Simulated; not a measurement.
# Ge4Ni2Tb2, PBE: a self-consistent calculation at fixed positions

Program: an electronic-structure code (development build), plane waves with its own PAW datasets. The cell matches entry 1539635 of the Crystallography Open Database, at 0.984 times its volume per atom.

## Input

Lengths are in Å, energies in eV and positions fractional. Keys for the starting density, mixing and convergence are left out.

```yaml
crystal:
  lattice:
    - [4.09524, 0.0, 0.0]
    - [2.04762, -8.154182, 0.0]
    - [0.0, 0.0, -4.018666]
  atoms:
    - { symbol: Ge, position: [0.4508, 0.0984, 0.75] }
    - { symbol: Ge, position: [0.5492, 0.9016, 0.25] }
    - { symbol: Ge, position: [0.7482, 0.5036, 0.75] }
    - { symbol: Ge, position: [0.2518, 0.4964, 0.25] }
    - { symbol: Ni, position: [0.3167, 0.3666, 0.75] }
    - { symbol: Ni, position: [0.6833, 0.6334, 0.25] }
    - { symbol: Tb, position: [0.105, 0.79, 0.75] }
    - { symbol: Tb, position: [0.895, 0.21, 0.25] }
kpoints:
  mp_grid: { grid: [5, 3, 5], shift: [0.0, 0.0, 0.5] }
magnetization:
  spin_polarized: false
scf:
  occupations: { method: fermi_dirac }
  lower_state_search: "off"
hamiltonian:
  pseudopotentials: { kind: paw }
  xc: pbe
basis:
  ecutwfc: 420
```

## Result

- Free energy: -48741.8206 eV per cell, -6092.7276 eV per atom (its zero depends on the PAW datasets)
- Energy extrapolated to zero smearing: -48741.0039 eV per cell
- Valence electrons: 130
- k-points at the start of the run: 24
- Spin: not polarised

Electrons near each atom are the smooth valence density's integral over a sphere (radii in Å: Ge 1.40, Ni 1.38, Tb 1.40). The spheres may overlap, only waves up to 11 Å⁻¹ are summed, and the values aren't ionic charges.

| Atom | Electrons |
|---|---|
| Ge 1 | 13.22 |
| Ge 2 | 13.22 |
| Ge 3 | 13.33 |
| Ge 4 | 13.33 |
| Ni 5 | 18.27 |
| Ni 6 | 18.27 |
| Tb 7 | 16.94 |
| Tb 8 | 16.94 |

Long-wave Fourier components of the smooth valence density, as its integral over the cell times exp(-iG·r), in electrons:

| h k l | d, Å | Re | Im |
|---|---|---|---|
| 0 1 0 | 8.154 | -19.2 | 0.00 |
| 0 2 0 | 4.077 | 1.63 | 0.00 |
| 1 0 0 | 3.972 | -11.7 | 0.00 |
| 1 1 0 | 3.972 | -11.7 | 0.00 |
| 0 1 1 | 3.605 | 8.30 | 0.00 |
| 0 1 -1 | 3.605 | -8.30 | 0.00 |
| 1 2 0 | 3.271 | 5.73 | 0.00 |
| 1 -1 0 | 3.271 | 5.73 | 0.00 |
| 0 2 1 | 2.862 | -18.6 | 0.00 |
| 0 2 -1 | 2.862 | 18.6 | 0.00 |
| 1 0 1 | 2.825 | 24.7 | 0.00 |
| 1 0 -1 | 2.825 | -24.7 | 0.00 |
| 1 1 1 | 2.825 | -24.7 | 0.00 |
| 1 1 -1 | 2.825 | 24.7 | 0.00 |

This state isn't known to be the ground state.
